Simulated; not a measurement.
# Si4Ca4, r2SCAN: a self-consistent calculation at fixed positions

Program: an electronic-structure code (development build), plane waves with its own PAW datasets. The cell is strained, with displaced atoms. It was generated, and needn't be a real material.

## Input

Lengths are in Å, energies in eV and positions fractional. Keys for the starting density, mixing and convergence are left out.

```yaml
crystal:
  lattice:
    - [-7.94351, 0.166751, -0.097236]
    - [0.097876, -4.710108, -0.035165]
    - [0.018177, 2.396406, 5.308643]
  atoms:
    - { symbol: Si, position: [0.368452, 0.063601, 0.13529] }
    - { symbol: Si, position: [0.880072, 0.066525, 0.144144] }
    - { symbol: Si, position: [0.134986, 0.927056, 0.862778] }
    - { symbol: Si, position: [0.629328, 0.939678, 0.875236] }
    - { symbol: Ca, position: [0.375095, 0.368675, 0.723734] }
    - { symbol: Ca, position: [0.879731, 0.351971, 0.712772] }
    - { symbol: Ca, position: [0.128026, 0.643426, 0.282312] }
    - { symbol: Ca, position: [0.635915, 0.640175, 0.276204] }
kpoints:
  mp_grid: { grid: [3, 4, 4], shift: [0.5, 0.5, 0.0] }
magnetization:
  spin_polarized: false
scf:
  occupations: { method: fermi_dirac }
  lower_state_search: "off"
hamiltonian:
  pseudopotentials: { kind: paw }
  xc: r2scan
basis:
  ecutwfc: 500
```

## Result

- Free energy: -9847.5689 eV per cell, -1230.9461 eV per atom (its zero depends on the PAW datasets)
- Energy extrapolated to zero smearing: -9847.5270 eV per cell
- Valence electrons: 56
- k-points at the start of the run: 24
- Spin: not polarised

Electrons near each atom are the smooth valence density's integral over a sphere (radii in Å: Si 1.40, Ca 1.40). The spheres may overlap, only waves up to 11 Å⁻¹ are summed, and the values aren't ionic charges.

| Atom | Electrons |
|---|---|
| Si 1 | 3.36 |
| Si 2 | 3.32 |
| Si 3 | 3.36 |
| Si 4 | 3.30 |
| Ca 5 | 8.43 |
| Ca 6 | 8.42 |
| Ca 7 | 8.44 |
| Ca 8 | 8.42 |

Long-wave Fourier components of the smooth valence density, as its integral over the cell times exp(-iG·r), in electrons:

| h k l | d, Å | Re | Im |
|---|---|---|---|
| 1 0 0 | 7.936 | 0.60 | -0.15 |
| 0 0 1 | 5.289 | 1.23 | -0.26 |
| 1 0 -1 | 4.454 | -1.36 | 0.06 |
| 1 0 1 | 4.351 | -0.16 | -0.50 |
| 0 1 -1 | 4.326 | -10.3 | 0.53 |
| 0 1 0 | 4.275 | -10.1 | 0.18 |
| 2 0 0 | 3.968 | -1.17 | 0.06 |
| 1 -1 1 | 3.844 | -0.61 | -0.28 |
| 1 -1 0 | 3.842 | 0.01 | 0.32 |
| 1 1 -1 | 3.754 | 0.02 | -0.54 |
| 1 1 0 | 3.690 | 0.40 | -0.02 |
| 2 0 -1 | 3.214 | 18.6 | -1.50 |
| 2 0 1 | 3.136 | -18.6 | 0.87 |
| 2 -1 0 | 2.981 | -18.8 | 0.99 |

This state isn't known to be the ground state.
